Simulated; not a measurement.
# Pd3Sn12, r2SCAN: a self-consistent calculation at fixed positions

Program: an electronic-structure code (development build), plane waves with its own PAW datasets. The cell is a known structure type with other elements put in, then strained and with its atoms displaced. It was generated, and needn't be a real material.

## Input

Lengths are in Å, energies in eV and positions fractional. Keys for the starting density, mixing and convergence are left out.

```yaml
crystal:
  lattice:
    - [6.371441, -0.073445, -0.014565]
    - [3.309707, -10.514461, 0.029799]
    - [1.149293, 0.008328, -5.997939]
  atoms:
    - { symbol: Pd, position: [0.309548, 0.274901, 0.175834] }
    - { symbol: Pd, position: [0.558536, 0.721535, 0.190736] }
    - { symbol: Sn, position: [0.247954, 0.998448, 0.98316] }
    - { symbol: Pd, position: [0.801918, 0.98678, 0.857898] }
    - { symbol: Sn, position: [0.583119, 0.001528, 0.370338] }
    - { symbol: Sn, position: [0.833404, 0.234852, 0.056177] }
    - { symbol: Sn, position: [0.014988, 0.776758, 0.073256] }
    - { symbol: Sn, position: [0.434602, 0.254405, 0.688359] }
    - { symbol: Sn, position: [0.687096, 0.746034, 0.678254] }
    - { symbol: Sn, position: [0.017518, 0.157035, 0.543796] }
    - { symbol: Sn, position: [0.178862, 0.838789, 0.55498] }
    - { symbol: Sn, position: [0.83475, 0.481321, 0.43211] }
    - { symbol: Sn, position: [0.294807, 0.537862, 0.416289] }
    - { symbol: Sn, position: [0.006655, 0.483642, 0.902956] }
    - { symbol: Sn, position: [0.483316, 0.503797, 0.933265] }
kpoints:
  mp_grid: { grid: [3, 2, 3], shift: [0.0, 0.0, 0.0] }
magnetization:
  spin_polarized: false
scf:
  occupations: { method: fermi_dirac, width: 0.1407 }
  lower_state_search: "off"
hamiltonian:
  pseudopotentials: { kind: paw }
  xc: r2scan
basis:
  ecutwfc: 500
```

## Result

- Free energy: -93418.6818 eV per cell, -6227.9121 eV per atom (its zero depends on the PAW datasets)
- Energy extrapolated to zero smearing: -93418.4343 eV per cell
- Valence electrons: 222
- k-points at the start of the run: 10
- Spin: not polarised

Electrons near each atom are the smooth valence density's integral over a sphere (radii in Å: Pd 1.40, Sn 1.40). The spheres may overlap, only waves up to 11 Å⁻¹ are summed, and the values aren't ionic charges.

| Atom | Electrons |
|---|---|
| Pd 1 | 17.07 |
| Pd 2 | 17.09 |
| Sn 3 | 12.06 |
| Pd 4 | 17.17 |
| Sn 5 | 12.03 |
| Sn 6 | 12.09 |
| Sn 7 | 12.11 |
| Sn 8 | 12.07 |
| Sn 9 | 12.07 |
| Sn 10 | 12.08 |
| Sn 11 | 12.11 |
| Sn 12 | 12.09 |
| Sn 13 | 12.11 |
| Sn 14 | 12.12 |
| Sn 15 | 12.13 |

Long-wave Fourier components of the smooth valence density, as its integral over the cell times exp(-iG·r), in electrons:

| h k l | d, Å | Re | Im |
|---|---|---|---|
| 0 1 0 | 10.475 | 2.63 | 1.96 |
| 1 1 0 | 6.032 | -6.02 | 2.56 |
| 0 0 1 | 5.995 | 15.8 | -3.85 |
| 1 0 0 | 5.953 | -3.77 | 0.50 |
| 0 2 0 | 5.238 | -1.69 | 2.53 |
| 0 1 -1 | 5.220 | 1.08 | -14.1 |
| 0 1 1 | 5.187 | 3.99 | 7.46 |
| 1 2 0 | 4.716 | 16.4 | 11.9 |
| 1 1 1 | 4.701 | -6.53 | 16.2 |
| 1 0 1 | 4.675 | -8.36 | 19.1 |
| 1 -1 0 | 4.603 | 20.5 | 11.6 |
| 1 2 1 | 3.985 | 7.52 | 6.18 |
| 0 2 -1 | 3.958 | 4.72 | -10.1 |
| 1 -1 1 | 3.937 | 17.4 | 4.62 |

This state isn't known to be the ground state.
